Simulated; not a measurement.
# Bi2O4HoBr, PBE: a self-consistent calculation at fixed positions

Program: an electronic-structure code (development build), plane waves with its own PAW datasets. The cell is disordered. It was generated, and needn't be a real material.

## Input

Lengths are in Å, energies in eV and positions fractional. Keys for the starting density, mixing and convergence are left out.

```yaml
crystal:
  lattice:
    - [5.194842, -0.525508, -0.494515]
    - [0.254577, 5.159639, 0.447192]
    - [-0.130063, -1.103735, 5.211479]
  atoms:
    - { symbol: Bi, position: [0.903177, 0.730833, 0.111684] }
    - { symbol: Bi, position: [0.456016, 0.940343, 0.367287] }
    - { symbol: O, position: [0.580702, 0.38961, 0.603002] }
    - { symbol: O, position: [0.910068, 0.270671, 0.314542] }
    - { symbol: O, position: [0.475253, 0.775654, 0.898627] }
    - { symbol: O, position: [0.684648, 0.059615, 0.796392] }
    - { symbol: Ho, position: [0.202393, 0.212652, 0.8811] }
    - { symbol: Br, position: [0.970471, 0.647887, 0.606061] }
kpoints:
  mp_grid: { grid: [4, 4, 4], shift: [0.0, 0.5, 0.0] }
magnetization:
  spin_polarized: false
scf:
  occupations: { method: fermi_dirac }
  lower_state_search: "off"
hamiltonian:
  pseudopotentials: { kind: paw }
  xc: pbe
basis:
  ecutwfc: 420
```

## Result

- Free energy: -41153.6166 eV per cell, -5144.2021 eV per atom (its zero depends on the PAW datasets)
- Energy extrapolated to zero smearing: -41153.2191 eV per cell
- Valence electrons: 82
- k-points at the start of the run: 32
- Spin: not polarised

Electrons near each atom are the smooth valence density's integral over a sphere (radii in Å: Bi 1.40, O 0.95, Ho 1.40, Br 1.40). The spheres may overlap, only waves up to 11 Å⁻¹ are summed, and the values aren't ionic charges.

| Atom | Electrons |
|---|---|
| Bi 1 | 12.76 |
| Bi 2 | 12.66 |
| O 3 | 5.35 |
| O 4 | 5.38 |
| O 5 | 5.41 |
| O 6 | 5.38 |
| Ho 7 | 18.79 |
| Br 8 | 6.18 |

Long-wave Fourier components of the smooth valence density, as its integral over the cell times exp(-iG·r), in electrons:

| h k l | d, Å | Re | Im |
|---|---|---|---|
| 0 0 1 | 5.260 | 9.26 | 5.70 |
| 1 0 0 | 5.207 | 0.87 | -2.54 |
| 0 1 0 | 5.133 | 11.4 | -2.73 |
| 0 1 -1 | 3.937 | -10.5 | 1.24 |
| 1 0 -1 | 3.909 | 1.59 | -3.66 |
| 1 -1 0 | 3.794 | 2.17 | -2.64 |
| 1 1 0 | 3.531 | -22.1 | -7.40 |
| 1 0 1 | 3.522 | 17.5 | -11.8 |
| 0 1 1 | 3.457 | 15.4 | -2.04 |
| 1 1 -1 | 3.175 | -8.95 | 0.03 |
| 1 -1 1 | 3.107 | 14.4 | 14.9 |
| 1 -1 -1 | 3.048 | 19.7 | -8.75 |
| 1 1 1 | 2.736 | -12.4 | -1.07 |
| 0 0 2 | 2.630 | -1.98 | 15.4 |

This state isn't known to be the ground state.
